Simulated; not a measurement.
# Th8Ag4, a composed functional: a self-consistent calculation at fixed positions

Program: an electronic-structure code (development build), plane waves with its own PAW datasets. The cell is strained, with displaced atoms. It was generated, and needn't be a real material.

## Input

Lengths are in Å, energies in eV and positions fractional. Keys for the starting density, mixing and convergence are left out.

```yaml
crystal:
  lattice:
    - [-7.723256, 0.005641, 5.943309]
    - [3.889903, -3.921908, 3.004718]
    - [3.903471, 3.954686, 3.02967]
  atoms:
    - { symbol: Th, position: [0.416711, 0.919753, 0.225689] }
    - { symbol: Th, position: [0.921833, 0.42716, 0.73843] }
    - { symbol: Th, position: [0.337186, 0.513876, 0.814516] }
    - { symbol: Th, position: [0.822691, 0.997083, 0.331617] }
    - { symbol: Th, position: [0.080318, 0.573905, 0.261544] }
    - { symbol: Th, position: [0.566176, 0.070447, 0.760935] }
    - { symbol: Th, position: [0.160146, 0.984336, 0.665585] }
    - { symbol: Th, position: [0.671766, 0.493498, 0.173747] }
    - { symbol: Ag, position: [0.132329, 0.122723, 0.11341] }
    - { symbol: Ag, position: [0.629679, 0.634435, 0.61786] }
    - { symbol: Ag, position: [0.380662, 0.392307, 0.373024] }
    - { symbol: Ag, position: [0.873801, 0.874933, 0.87497] }
kpoints:
  mp_grid: { grid: [2, 3, 3], shift: [0.5, 0.5, 0.5] }
magnetization:
  spin_polarized: false
scf:
  occupations: { method: fermi_dirac, width: 0.1288 }
  lower_state_search: "off"
hamiltonian:
  pseudopotentials: { kind: paw }
  xc: { exchange: b88, correlation: lda }
basis:
  ecutwfc: 420
```

## Result

- Free energy: -137774.5611 eV per cell, -11481.2134 eV per atom (its zero depends on the PAW datasets)
- Energy extrapolated to zero smearing: -137774.0804 eV per cell
- Valence electrons: 172
- k-points at the start of the run: 9
- Spin: not polarised

Electrons near each atom are the smooth valence density's integral over a sphere (radii in Å: Th 1.40, Ag 1.40). The spheres may overlap, only waves up to 11 Å⁻¹ are summed, and the values aren't ionic charges.

| Atom | Electrons |
|---|---|
| Th 1 | 8.56 |
| Th 2 | 8.54 |
| Th 3 | 8.55 |
| Th 4 | 8.55 |
| Th 5 | 8.54 |
| Th 6 | 8.55 |
| Th 7 | 8.55 |
| Th 8 | 8.55 |
| Ag 9 | 18.18 |
| Ag 10 | 18.22 |
| Ag 11 | 18.20 |
| Ag 12 | 18.20 |

Long-wave Fourier components of the smooth valence density, as the integral over the cell of the density times exp(-iG·r), in electrons:

| h k l | d, Å | Re | Im |
|---|---|---|---|
| 1 0 0 | 9.428 | -1.20 | 0.06 |
| 0 0 1 | 6.094 | -0.11 | 0.48 |
| 0 1 0 | 6.051 | -0.44 | 4.27 |
| 1 0 -1 | 5.537 | 45.9 | -3.56 |
| 1 -1 0 | 5.518 | 48.2 | 0.43 |
| 1 0 1 | 4.782 | 0.89 | -0.17 |
| 1 -1 -1 | 4.769 | -0.51 | -2.45 |
| 0 1 1 | 4.768 | 3.35 | -0.07 |
| 1 1 0 | 4.753 | -1.10 | -0.30 |
| 2 0 0 | 4.714 | 0.05 | 0.48 |
| 2 0 -1 | 4.055 | 0.08 | -1.47 |
| 2 -1 0 | 4.053 | -0.48 | -0.92 |
| 0 1 -1 | 3.938 | 40.7 | -4.17 |
| 2 -1 -1 | 3.879 | 38.5 | -2.59 |

This state isn't known to be the ground state.
